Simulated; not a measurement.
# Bi2I4In2Br, r2SCAN: a self-consistent calculation at fixed positions

Program: an electronic-structure code (development build), plane waves with its own PAW datasets. The cell is a crystal's, with a point defect. It was generated, and needn't be a real material.

## Input

Lengths are in Å, energies in eV and positions fractional. Keys for the starting density, mixing and convergence are left out.

```yaml
crystal:
  lattice:
    - [4.398236, 0.071181, -0.029822]
    - [-2.137473, 3.855214, -0.009018]
    - [-0.116705, -0.108128, 17.262426]
  atoms:
    - { symbol: Bi, position: [0.377618, 0.608205, 0.528489] }
    - { symbol: I, position: [0.051185, 0.121667, 0.330803] }
    - { symbol: I, position: [0.90699, 0.890315, 0.681245] }
    - { symbol: I, position: [0.443176, 0.691718, 0.169747] }
    - { symbol: I, position: [0.388878, 0.701836, 0.833686] }
    - { symbol: Bi, position: [0.04267, 0.056274, 0.995447] }
    - { symbol: In, position: [0.669995, 0.316365, 0.270321] }
    - { symbol: In, position: [0.716904, 0.299881, 0.754291] }
    - { symbol: Br, position: [0.68696, 0.347099, 0.90016] }
kpoints:
  mp_grid: { grid: [5, 5, 1], shift: [0.5, 0.0, 0.0] }
magnetization:
  spin_polarized: false
scf:
  occupations: { method: fermi_dirac }
  lower_state_search: "off"
hamiltonian:
  pseudopotentials: { kind: paw }
  xc: r2scan
total_charge: -2
basis:
  ecutwfc: 500
```

## Result

- Free energy: -68924.9775 eV per cell, -7658.3308 eV per atom (its zero depends on the PAW datasets)
- Energy extrapolated to zero smearing: -68924.8530 eV per cell
- Valence electrons: 133
- k-points at the start of the run: 13
- Spin: not polarised

Electrons near each atom are the smooth valence density's integral over a sphere (radii in Å: Bi 1.40, I 1.40, In 1.40, Br 1.40). The spheres may overlap, only waves up to 11 Å⁻¹ are summed, and the values aren't ionic charges.

| Atom | Electrons |
|---|---|
| Bi 1 | 12.77 |
| I 2 | 15.39 |
| I 3 | 15.30 |
| I 4 | 15.21 |
| I 5 | 15.43 |
| Bi 6 | 12.79 |
| In 7 | 11.78 |
| In 8 | 11.81 |
| Br 9 | 6.44 |

Long-wave Fourier components of the smooth valence density, as its integral over the cell times exp(-iG·r), in electrons:

| h k l | d, Å | Re | Im |
|---|---|---|---|
| 0 0 1 | 17.260 | 5.79 | 7.52 |
| 0 0 2 | 8.630 | -29.7 | 7.31 |
| 0 0 3 | 5.753 | 2.49 | 9.51 |
| 0 0 4 | 4.315 | 13.3 | -7.22 |
| 0 1 0 | 3.889 | 2.86 | 4.90 |
| 1 0 0 | 3.881 | -4.52 | 1.80 |
| 0 1 -1 | 3.804 | 16.1 | 0.90 |
| 1 0 -1 | 3.801 | 3.90 | -2.08 |
| 0 1 1 | 3.784 | -9.82 | 0.80 |
| 1 -1 0 | 3.776 | 13.8 | 22.5 |
| 1 0 1 | 3.772 | -12.3 | 1.02 |
| 1 -1 -1 | 3.693 | -9.34 | 4.73 |
| 1 -1 1 | 3.684 | -1.05 | -6.89 |
| 1 0 -2 | 3.563 | 3.01 | -23.3 |

This state isn't known to be the ground state.
